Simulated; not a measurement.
# SbYNi, PBE: a self-consistent calculation at fixed positions

Program: an electronic-structure code (development build), plane waves with its own PAW datasets. The cell is a crystal's, with a point defect. It was generated, and needn't be a real material.

## Input

Lengths are in Å, energies in eV and positions fractional. Keys for the starting density, mixing and convergence are left out.

```yaml
crystal:
  lattice:
    - [-0.014505, 3.230935, 3.211357]
    - [3.180453, 0.015844, 3.181008]
    - [3.190461, 3.210594, 0.005836]
  atoms:
    - { symbol: Sb, position: [0.592944, 0.465423, 0.444766] }
    - { symbol: "Y", position: [0.039333, 0.956159, 0.998576] }
    - { symbol: Ni, position: [0.358973, 0.182088, 0.208784] }
kpoints:
  mp_grid: { grid: [5, 5, 5], shift: [0.0, 0.5, 0.0] }
magnetization:
  spin_polarized: false
scf:
  occupations: { method: fermi_dirac }
  lower_state_search: "off"
hamiltonian:
  pseudopotentials: { kind: paw }
  xc: pbe
basis:
  ecutwfc: 420
```

## Result

- Free energy: -16175.3354 eV per cell, -5391.7785 eV per atom (its zero depends on the PAW datasets)
- Energy extrapolated to zero smearing: -16175.3317 eV per cell
- Valence electrons: 44
- k-points at the start of the run: 63
- Spin: not polarised

Electrons near each atom are the smooth valence density's integral over a sphere (radii in Å: Sb 1.40, Y 1.40, Ni 1.38). The spheres may overlap, only waves up to 11 Å⁻¹ are summed, and the values aren't ionic charges.

| Atom | Electrons |
|---|---|
| Sb 1 | 13.25 |
| Y 2 | 9.01 |
| Ni 3 | 17.73 |

Long-wave Fourier components of the smooth valence density, as the integral over the cell of the density times exp(-iG·r), in electrons:

| h k l | d, Å | Re | Im |
|---|---|---|---|
| 1 0 0 | 3.720 | -11.9 | -7.41 |
| 1 1 1 | 3.697 | -3.89 | 15.4 |
| 0 0 1 | 3.688 | 0.58 | -17.9 |
| 0 1 0 | 3.673 | 2.31 | -14.0 |
| 1 0 1 | 3.213 | 1.81 | 2.29 |
| 1 1 0 | 3.193 | 0.75 | 0.40 |
| 0 1 1 | 3.193 | 2.42 | -2.33 |
| 2 1 1 | 2.278 | 18.0 | -11.9 |
| 1 0 -1 | 2.266 | 14.2 | -15.6 |
| 1 -1 0 | 2.266 | 12.8 | -16.9 |
| 1 1 2 | 2.263 | 21.1 | 5.29 |
| 0 1 -1 | 2.252 | 21.4 | 1.99 |
| 1 2 1 | 2.249 | 20.3 | 7.15 |
| 2 0 1 | 1.943 | 7.65 | 7.35 |

This state isn't known to be the ground state. Spin polarisation was switched off, and a magnetic state may lie much lower.
